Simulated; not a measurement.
# TlBr, PBE: a self-consistent calculation at fixed positions

Program: an electronic-structure code (development build), plane waves with its own PAW datasets. The cell matches entry 9008825 of the Crystallography Open Database, at 1.040 times its volume per atom.

## Input

Lengths are in Å, energies in eV and positions fractional. Keys for the starting density, mixing and convergence are left out.

```yaml
crystal:
  lattice:
    - [4.032795, 0.0, 0.0]
    - [0.0, 4.032795, 0.0]
    - [0.0, 0.0, 4.032795]
  atoms:
    - { symbol: Tl, position: [0.0, 0.0, 0.0] }
    - { symbol: Br, position: [0.5, 0.5, 0.5] }
kpoints:
  mp_grid: { grid: [5, 5, 5], shift: [0.5, 0.5, 0.5] }
magnetization:
  spin_polarized: false
scf:
  occupations: { method: gaussian, width: 0.0123 }
  lower_state_search: "off"
hamiltonian:
  pseudopotentials: { kind: paw }
  xc: pbe
basis:
  ecutwfc: 420
```

## Result

- Free energy: -14229.0070 eV per cell, -7114.5035 eV per atom (its zero depends on the PAW datasets)
- Energy extrapolated to zero smearing: -14229.0070 eV per cell
- Valence electrons: 20
- k-points at the start of the run: 10
- Spin: not polarised

Electrons near each atom are the smooth valence density's integral over a sphere (radii in Å: Tl 1.40, Br 1.40). The spheres may overlap, only waves up to 11 Å⁻¹ are summed, and the values aren't ionic charges.

| Atom | Electrons |
|---|---|
| Tl 1 | 11.11 |
| Br 2 | 6.02 |

Long-wave Fourier components of the smooth valence density, as its integral over the cell times exp(-iG·r), in electrons:

| h k l | d, Å | Re | Im |
|---|---|---|---|
| 0 0 1 | 4.033 | 4.47 | 0.00 |
| 0 1 0 | 4.033 | 4.47 | 0.00 |
| 1 0 0 | 4.033 | 4.47 | 0.00 |
| 0 1 1 | 2.852 | 9.14 | 0.00 |
| 0 1 -1 | 2.852 | 9.14 | 0.00 |
| 1 0 1 | 2.852 | 9.14 | 0.00 |
| 1 0 -1 | 2.852 | 9.14 | 0.00 |
| 1 1 0 | 2.852 | 9.14 | 0.00 |
| 1 -1 0 | 2.852 | 9.14 | 0.00 |
| 1 1 1 | 2.328 | 3.59 | 0.00 |
| 1 1 -1 | 2.328 | 3.59 | 0.00 |
| 1 -1 1 | 2.328 | 3.59 | 0.00 |
| 1 -1 -1 | 2.328 | 3.59 | 0.00 |
| 0 0 2 | 2.016 | 4.67 | 0.00 |

This state isn't known to be the ground state.
